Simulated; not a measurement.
# Ni2Cd2N8, PBE with spin-orbit coupling: a self-consistent calculation at fixed positions

Program: an electronic-structure code (development build), plane waves with its own PAW datasets. The cell is a known structure type with other elements put in, at an estimated volume. It was generated, and needn't be a real material.

## Input

Lengths are in Å, energies in eV and positions fractional. Keys for the starting density, mixing and convergence are left out.

```yaml
crystal:
  lattice:
    - [2.909975, 4.361778, 0.0]
    - [2.909975, -4.361778, 0.0]
    - [0.0, 0.0, -6.502339]
  atoms:
    - { symbol: Ni, position: [0.0, 0.0, 0.0] }
    - { symbol: Ni, position: [0.0, 0.0, 0.5] }
    - { symbol: Cd, position: [0.35, 0.65, 0.75] }
    - { symbol: Cd, position: [0.65, 0.35, 0.25] }
    - { symbol: "N", position: [0.239, 0.761, 0.964] }
    - { symbol: "N", position: [0.761, 0.239, 0.464] }
    - { symbol: "N", position: [0.761, 0.239, 0.036] }
    - { symbol: "N", position: [0.239, 0.761, 0.536] }
    - { symbol: "N", position: [0.737, 0.799, 0.75] }
    - { symbol: "N", position: [0.263, 0.201, 0.25] }
    - { symbol: "N", position: [0.799, 0.737, 0.25] }
    - { symbol: "N", position: [0.201, 0.263, 0.75] }
kpoints:
  mp_grid: { grid: [4, 4, 3], shift: [0.0, 0.0, 0.5] }
magnetization:
  noncollinear: true
  spin_orbit: true
scf:
  occupations: { method: fermi_dirac }
hamiltonian:
  pseudopotentials: { kind: paw_fr }
  xc: pbe
basis:
  ecutwfc: 420
```

## Result

- Free energy: -31230.1899 eV per cell, -2602.5158 eV per atom (its zero depends on the PAW datasets)
- Energy extrapolated to zero smearing: -31230.0031 eV per cell
- Valence electrons: 116
- k-points at the start of the run: 14
- Spin: spinor wavefunctions, with every site's spin moment under 0.01 μB

Electrons near each atom are the smooth valence density's integral over a sphere (radii in Å: Ni 1.38, Cd 1.40, N 1.02). The spheres may overlap, only waves up to 11 Å⁻¹ are summed, and the values aren't ionic charges.

| Atom | Electrons |
|---|---|
| Ni 1 | 17.61 |
| Ni 2 | 17.61 |
| Cd 3 | 20.76 |
| Cd 4 | 20.76 |
| N 5 | 4.76 |
| N 6 | 4.76 |
| N 7 | 4.76 |
| N 8 | 4.76 |
| N 9 | 4.61 |
| N 10 | 4.61 |
| N 11 | 4.61 |
| N 12 | 4.61 |

Long-wave Fourier components of the smooth valence density, as its integral over the cell times exp(-iG·r), in electrons:

| h k l | d, Å | Re | Im |
|---|---|---|---|
| 0 1 0 | 4.841 | 15.1 | 0.00 |
| 1 0 0 | 4.841 | 15.1 | 0.00 |
| 1 -1 0 | 4.362 | 19.7 | 0.00 |
| 0 1 1 | 3.883 | -27.8 | 0.00 |
| 0 1 -1 | 3.883 | 27.8 | 0.00 |
| 1 0 1 | 3.883 | 27.8 | 0.00 |
| 1 0 -1 | 3.883 | -27.8 | 0.00 |
| 1 -1 1 | 3.622 | -33.3 | 0.00 |
| 1 -1 -1 | 3.622 | 33.3 | 0.00 |
| 0 0 2 | 3.251 | -1.44 | 0.00 |
| 1 1 0 | 2.910 | 52.6 | 0.00 |
| 0 1 2 | 2.699 | 39.4 | 0.00 |
| 0 1 -2 | 2.699 | 39.4 | 0.00 |
| 1 0 2 | 2.699 | 39.4 | 0.00 |

A later search on this cell and these settings reached a state 49 meV per atom lower, so the state above isn't the ground state.
